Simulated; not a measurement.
# C2Hf, PBE with spin-orbit coupling: a self-consistent calculation at fixed positions

Program: an electronic-structure code (development build), plane waves with its own PAW datasets. The cell is a crystal's, with a point defect. It was generated, and needn't be a real material.

## Input

Lengths are in Å, energies in eV and positions fractional. Keys for the starting density, mixing and convergence are left out.

```yaml
crystal:
  lattice:
    - [-4.775126, 2.410757, 2.373976]
    - [2.382123, 0.004015, 2.359081]
    - [2.394201, 2.432095, -0.008063]
  atoms:
    - { symbol: C, position: [0.997985, 0.030515, 0.93305] }
    - { symbol: C, position: [0.44816, 0.452699, 0.447603] }
    - { symbol: Hf, position: [0.742796, 0.314092, 0.115769] }
kpoints:
  mp_grid: { grid: [3, 6, 6], shift: [0.5, 0.5, 0.5] }
magnetization:
  noncollinear: true
  spin_orbit: true
scf:
  occupations: { method: gaussian, width: 0.1193 }
hamiltonian:
  pseudopotentials: { kind: paw_fr }
  xc: pbe
basis:
  ecutwfc: 420
```

## Result

- Free energy: -16234.6973 eV per cell, -5411.5658 eV per atom (its zero depends on the PAW datasets)
- Energy extrapolated to zero smearing: -16234.6888 eV per cell
- Valence electrons: 34
- k-points at the start of the run: 54
- Spin: spinor wavefunctions, with every site's spin moment under 0.01 μB

Electrons near each atom are the smooth valence density's integral over a sphere (radii in Å: C 1.06, Hf 1.40). The spheres may overlap, only waves up to 11 Å⁻¹ are summed, and the values aren't ionic charges.

| Atom | Electrons |
|---|---|
| C 1 | 3.30 |
| C 2 | 3.16 |
| Hf 3 | 23.93 |

Long-wave Fourier components of the smooth valence density, as its integral over the cell times exp(-iG·r), in electrons:

| h k l | d, Å | Re | Im |
|---|---|---|---|
| 1 0 0 | 5.521 | -0.79 | 21.4 |
| 0 0 1 | 2.921 | 12.7 | -11.0 |
| 1 -1 -1 | 2.881 | -6.40 | -15.3 |
| 0 1 0 | 2.857 | -6.53 | -16.4 |
| 1 0 -1 | 2.774 | -7.59 | 11.0 |
| 0 1 1 | 2.761 | -11.3 | -5.37 |
| 2 0 0 | 2.760 | -12.7 | -0.18 |
| 1 -1 0 | 2.755 | -10.8 | -6.64 |
| 1 0 1 | 2.426 | 12.1 | 13.1 |
| 2 -1 -1 | 2.388 | 16.8 | -5.25 |
| 1 1 0 | 2.365 | 16.4 | -4.35 |
| 2 -1 0 | 2.200 | 6.42 | -11.9 |
| 1 1 1 | 2.195 | 6.75 | -12.5 |
| 2 0 -1 | 2.190 | -9.15 | -10.6 |

A later search on this cell and these settings reached a state 2.5 meV per atom lower, so the state above isn't the ground state.
